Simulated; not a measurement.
# B4Eu2Rh6, PBE: a self-consistent calculation at fixed positions

Program: an electronic-structure code (development build), plane waves with its own PAW datasets. The cell matches entry 1510675 of the Crystallography Open Database, at 0.983 times its volume per atom.

## Input

Lengths are in Å, energies in eV and positions fractional. Keys for the starting density, mixing and convergence are left out.

```yaml
crystal:
  lattice:
    - [11.13626327, 0.0, 0.0]
    - [-2.78406582, 4.82214515, 0.0]
    - [0.0, 0.0, 2.88894671]
  atoms:
    - { symbol: B, position: [0.16665, 0.6667, 0.0] }
    - { symbol: B, position: [0.66665, 0.6667, 0.0] }
    - { symbol: B, position: [0.3333, 0.3333, 0.0] }
    - { symbol: B, position: [0.8333, 0.3333, 0.0] }
    - { symbol: Eu, position: [0.0, 0.0, 0.0], spin: 7.0 }
    - { symbol: Eu, position: [0.5, 0.0, 0.0], spin: 7.0 }
    - { symbol: Rh, position: [0.25, 0.0, 0.5], spin: 1.0 }
    - { symbol: Rh, position: [0.75, 0.0, 0.5], spin: 1.0 }
    - { symbol: Rh, position: [0.25, 0.5, 0.5], spin: 1.0 }
    - { symbol: Rh, position: [0.75, 0.5, 0.5], spin: 1.0 }
    - { symbol: Rh, position: [0.0, 0.5, 0.5], spin: 1.0 }
    - { symbol: Rh, position: [0.5, 0.5, 0.5], spin: 1.0 }
kpoints:
  mp_grid: { grid: [2, 4, 6], shift: [0.0, 0.0, 0.5] }
magnetization:
  spin_polarized: true
scf:
  occupations: { method: fermi_dirac, width: 0.053 }
hamiltonian:
  pseudopotentials: { kind: paw }
  xc: pbe
basis:
  ecutwfc: 420
```

## Result

- Free energy: -56581.3376 eV per cell, -4715.1115 eV per atom (its zero depends on the PAW datasets)
- Energy extrapolated to zero smearing: -56581.3110 eV per cell
- Valence electrons: 148
- k-points at the start of the run: 18
- Spin: collinear
- Total spin moment of the cell: about 13.7 μB

Electrons near each atom are the smooth valence density's integral over a sphere (radii in Å: B 1.15, Eu 1.40, Rh 1.40). The spheres may overlap, only waves up to 11 Å⁻¹ are summed, and the values aren't ionic charges. The spin moments are the program's own, from other spheres that don't overlap.

| Atom | Electrons | Spin moment, μB |
|---|---|---|
| B 1 | 3.16 | -0.01 |
| B 2 | 3.16 | -0.01 |
| B 3 | 3.16 | -0.01 |
| B 4 | 3.16 | -0.01 |
| Eu 5 | 14.99 | 6.64 |
| Eu 6 | 14.99 | 6.64 |
| Rh 7 | 16.70 | -0.01 |
| Rh 8 | 16.70 | -0.01 |
| Rh 9 | 16.70 | -0.01 |
| Rh 10 | 16.70 | -0.01 |
| Rh 11 | 16.70 | -0.01 |
| Rh 12 | 16.70 | -0.01 |

Long-wave Fourier components of the smooth valence density, as its integral over the cell times exp(-iG·r), in electrons:

| h k l | d, Å | Re | Im |
|---|---|---|---|
| 0 1 0 | 4.822 | -6.00 | 0.00 |
| 2 -1 0 | 4.822 | -6.00 | 0.00 |
| 2 0 0 | 4.822 | -6.00 | 0.00 |
| 0 0 1 | 2.889 | -38.2 | 0.00 |
| 2 -2 0 | 2.784 | 2.51 | 0.00 |
| 2 1 0 | 2.784 | 2.51 | 0.00 |
| 4 -1 0 | 2.784 | 2.51 | 0.00 |
| 0 1 1 | 2.478 | 31.8 | 0.00 |
| 0 1 -1 | 2.478 | 31.8 | 0.00 |
| 2 -1 1 | 2.478 | 31.8 | 0.00 |
| 2 -1 -1 | 2.478 | 31.8 | 0.00 |
| 2 0 1 | 2.478 | 31.8 | 0.00 |
| 2 0 -1 | 2.478 | 31.8 | 0.00 |
| 0 2 0 | 2.411 | 65.0 | 0.00 |

This state isn't known to be the ground state.
